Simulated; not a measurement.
# S8Tl4Au2P2, PBE: a self-consistent calculation at fixed positions

Program: an electronic-structure code (development build), plane waves with its own PAW datasets. The cell is strained, with displaced atoms. It was generated, and needn't be a real material.

## Input

Lengths are in Å, energies in eV and positions fractional. Keys for the starting density, mixing and convergence are left out.

```yaml
crystal:
  lattice:
    - [6.45584, -0.011568, 0.044437]
    - [-0.011944, 6.674337, 0.118902]
    - [-0.552254, 0.164637, 9.522541]
  atoms:
    - { symbol: S, position: [0.89016, 0.480071, 0.237813] }
    - { symbol: S, position: [0.091026, 0.981595, 0.779919] }
    - { symbol: S, position: [0.127521, 0.506717, 0.761706] }
    - { symbol: S, position: [0.876347, 0.997172, 0.225921] }
    - { symbol: Tl, position: [0.434746, 0.271603, 0.168407] }
    - { symbol: Tl, position: [0.580786, 0.748157, 0.839488] }
    - { symbol: S, position: [0.336192, 0.273943, 0.521108] }
    - { symbol: S, position: [0.68234, 0.754716, 0.491356] }
    - { symbol: Au, position: [0.016968, 0.511203, 0.984869] }
    - { symbol: Au, position: [0.989724, 0.008752, 0.986864] }
    - { symbol: P, position: [0.288301, 0.256739, 0.735892] }
    - { symbol: P, position: [0.705674, 0.745603, 0.259626] }
    - { symbol: Tl, position: [0.775749, 0.286759, 0.541718] }
    - { symbol: Tl, position: [0.22093, 0.74012, 0.461486] }
    - { symbol: S, position: [0.58047, 0.248478, 0.860678] }
    - { symbol: S, position: [0.456081, 0.745886, 0.146707] }
kpoints:
  mp_grid: { grid: [3, 3, 2], shift: [0.5, 0.5, 0.5] }
magnetization:
  spin_polarized: false
scf:
  occupations: { method: cold, width: 0.0243 }
  lower_state_search: "off"
hamiltonian:
  pseudopotentials: { kind: paw }
  xc: pbe
basis:
  ecutwfc: 420
```

## Result

- Free energy: -80807.2756 eV per cell, -5050.4547 eV per atom (its zero depends on the PAW datasets)
- Energy extrapolated to zero smearing: -80807.2756 eV per cell
- Valence electrons: 148
- k-points at the start of the run: 9
- Spin: not polarised

Electrons near each atom are the smooth valence density's integral over a sphere (radii in Å: S 1.32, Tl 1.40, Au 1.40, P 1.39). The spheres may overlap, only waves up to 11 Å⁻¹ are summed, and the values aren't ionic charges.

| Atom | Electrons |
|---|---|
| S 1 | 5.30 |
| S 2 | 5.55 |
| S 3 | 5.60 |
| S 4 | 5.49 |
| Tl 5 | 11.12 |
| Tl 6 | 11.12 |
| S 7 | 5.37 |
| S 8 | 5.25 |
| Au 9 | 17.80 |
| Au 10 | 18.00 |
| P 11 | 5.20 |
| P 12 | 5.54 |
| Tl 13 | 11.16 |
| Tl 14 | 11.14 |
| S 15 | 5.25 |
| S 16 | 5.58 |

Long-wave Fourier components of the smooth valence density, as the integral over the cell of the density times exp(-iG·r), in electrons:

| h k l | d, Å | Re | Im |
|---|---|---|---|
| 0 0 1 | 9.522 | 22.7 | 3.35 |
| 0 1 0 | 6.671 | -5.77 | 0.94 |
| 1 0 0 | 6.448 | 17.0 | 2.07 |
| 0 1 1 | 5.556 | 5.14 | 0.68 |
| 1 0 -1 | 5.470 | 16.1 | -3.54 |
| 0 1 -1 | 5.376 | 2.18 | 0.00 |
| 1 0 1 | 5.217 | 23.4 | 4.39 |
| 0 0 2 | 4.761 | 22.1 | 5.11 |
| 1 -1 0 | 4.640 | 0.77 | 2.40 |
| 1 1 0 | 4.632 | 2.61 | 4.22 |
| 1 -1 -1 | 4.275 | 19.6 | 4.60 |
| 1 1 -1 | 4.186 | -16.9 | 3.46 |
| 1 1 1 | 4.146 | -3.69 | 2.60 |
| 1 -1 1 | 4.074 | 6.91 | 3.61 |

This state isn't known to be the ground state.
